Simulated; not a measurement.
# Se4CdIn2, PBE with spin-orbit coupling: a self-consistent calculation at fixed positions

Program: an electronic-structure code (development build), plane waves with its own PAW datasets. The cell is a known structure type with other elements put in, at an estimated volume, with no exact symmetry. It was generated, and needn't be a real material.

## Input

Lengths are in Å, energies in eV and positions fractional. Keys for the starting density, mixing and convergence are left out.

```yaml
crystal:
  lattice:
    - [0.03009757, 5.6749046, 0.01187522]
    - [5.89125691, 0.03009757, 0.06914982]
    - [2.88989592, 2.8403454, -5.91483459]
  atoms:
    - { symbol: Se, position: [0.349169, 0.393465, 0.724797] }
    - { symbol: Se, position: [0.62569, 0.101661, 0.242825] }
    - { symbol: Se, position: [0.918424, 0.865289, 0.729878] }
    - { symbol: Se, position: [0.128987, 0.640441, 0.257479] }
    - { symbol: Cd, position: [0.998752, 0.011498, 0.007994] }
    - { symbol: In, position: [0.754148, 0.262514, 0.503306] }
    - { symbol: In, position: [0.506749, 0.481067, 0.998892] }
kpoints:
  mp_grid: { grid: [4, 4, 3], shift: [0.0, 0.5, 0.0] }
magnetization:
  noncollinear: true
  spin_orbit: true
scf:
  occupations: { method: fermi_dirac }
hamiltonian:
  pseudopotentials: { kind: paw_fr }
  xc: pbe
basis:
  ecutwfc: 420
```

## Result

- Free energy: -41336.9504 eV per cell, -5905.2786 eV per atom (its zero depends on the PAW datasets)
- Energy extrapolated to zero smearing: -41336.9502 eV per cell
- Valence electrons: 110
- k-points at the start of the run: 24
- Spin: spinor wavefunctions, with every site's spin moment under 0.01 μB

Electrons near each atom are the smooth valence density's integral over a sphere (radii in Å: Se 1.40, Cd 1.40, In 1.40). The spheres may overlap, only waves up to 11 Å⁻¹ are summed, and the values aren't ionic charges.

| Atom | Electrons |
|---|---|
| Se 1 | 15.07 |
| Se 2 | 15.19 |
| Se 3 | 14.98 |
| Se 4 | 15.07 |
| Cd 5 | 19.01 |
| In 6 | 11.48 |
| In 7 | 11.46 |

Long-wave Fourier components of the smooth valence density, as its integral over the cell times exp(-iG·r), in electrons:

| h k l | d, Å | Re | Im |
|---|---|---|---|
| 0 0 1 | 5.954 | 13.6 | -0.84 |
| 0 1 0 | 5.330 | 6.63 | -8.65 |
| 0 1 1 | 5.231 | 9.83 | 2.19 |
| 1 0 0 | 5.131 | 10.8 | 6.26 |
| 1 0 1 | 5.115 | 9.25 | -4.64 |
| 1 1 1 | 4.108 | 15.6 | -1.14 |
| 1 -1 0 | 4.066 | 14.5 | -0.38 |
| 1 1 0 | 3.412 | 32.8 | 45.5 |
| 1 -1 1 | 3.379 | 29.3 | 45.0 |
| 1 1 2 | 3.351 | 35.3 | -48.1 |
| 1 -1 -1 | 3.337 | 25.8 | -43.9 |
| 0 1 -1 | 3.328 | 7.42 | 9.36 |
| 1 0 -1 | 3.259 | 1.71 | -8.61 |
| 0 1 2 | 3.256 | 2.78 | -15.5 |

This state isn't known to be the ground state.
